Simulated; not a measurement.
# Cr2O2S4Nd2, PBE: a self-consistent calculation at fixed positions

Program: an electronic-structure code (development build), plane waves with its own PAW datasets. The cell is strained, with displaced atoms. It was generated, and needn't be a real material.

## Input

Lengths are in Å, energies in eV and positions fractional. Keys for the starting density, mixing and convergence are left out.

```yaml
crystal:
  lattice:
    - [-0.028521, -0.01423, 3.649885]
    - [0.047439, -7.583857, 0.030379]
    - [5.837493, -0.021052, 1.780529]
  atoms:
    - { symbol: Cr, position: [0.489324, 0.48785, 0.023065] }
    - { symbol: Cr, position: [0.993833, 0.008731, 0.993261] }
    - { symbol: O, position: [0.835679, 0.951876, 0.327725] }
    - { symbol: O, position: [0.138051, 0.0697, 0.67793] }
    - { symbol: S, position: [0.592773, 0.798179, 0.881541] }
    - { symbol: S, position: [0.446953, 0.196922, 0.081842] }
    - { symbol: Nd, position: [0.268657, 0.806655, 0.459975] }
    - { symbol: Nd, position: [0.704467, 0.202459, 0.53178] }
    - { symbol: S, position: [0.881596, 0.527682, 0.27997] }
    - { symbol: S, position: [0.157059, 0.458379, 0.725488] }
kpoints:
  mp_grid: { grid: [5, 3, 3], shift: [0.5, 0.5, 0.0] }
magnetization:
  spin_polarized: false
scf:
  occupations: { method: fermi_dirac }
  lower_state_search: "off"
hamiltonian:
  pseudopotentials: { kind: paw }
  xc: pbe
basis:
  ecutwfc: 420
```

## Result

- Free energy: -26168.6728 eV per cell, -2616.8673 eV per atom (its zero depends on the PAW datasets)
- Energy extrapolated to zero smearing: -26167.9999 eV per cell
- Valence electrons: 92
- k-points at the start of the run: 23
- Spin: not polarised

Electrons near each atom are the smooth valence density's integral over a sphere (radii in Å: Cr 1.40, O 0.95, S 1.32, Nd 1.40). The spheres may overlap, only waves up to 11 Å⁻¹ are summed, and the values aren't ionic charges.

| Atom | Electrons |
|---|---|
| Cr 1 | 13.48 |
| Cr 2 | 13.78 |
| O 3 | 5.75 |
| O 4 | 5.76 |
| S 5 | 5.36 |
| S 6 | 5.52 |
| Nd 7 | 11.61 |
| Nd 8 | 11.69 |
| S 9 | 5.42 |
| S 10 | 5.35 |

Long-wave Fourier components of the smooth valence density, as its integral over the cell times exp(-iG·r), in electrons:

| h k l | d, Å | Re | Im |
|---|---|---|---|
| 0 1 0 | 7.583 | 11.4 | -3.04 |
| 0 0 1 | 5.851 | 4.10 | -0.75 |
| 0 1 1 | 4.652 | -2.38 | 0.49 |
| 0 1 -1 | 4.613 | -11.4 | -3.39 |
| 0 2 0 | 3.792 | 15.9 | 0.63 |
| 1 0 0 | 3.499 | 0.96 | 0.14 |
| 1 0 1 | 3.469 | 1.85 | 1.34 |
| 0 2 1 | 3.195 | 25.5 | -2.48 |
| 1 1 0 | 3.183 | 25.0 | 2.82 |
| 1 -1 0 | 3.171 | 11.3 | 0.76 |
| 0 2 -1 | 3.169 | 18.8 | 1.97 |
| 1 1 1 | 3.167 | 9.51 | -0.63 |
| 1 -1 1 | 3.142 | 25.7 | 2.67 |
| 0 0 2 | 2.925 | 21.0 | -0.61 |

This state isn't known to be the ground state.
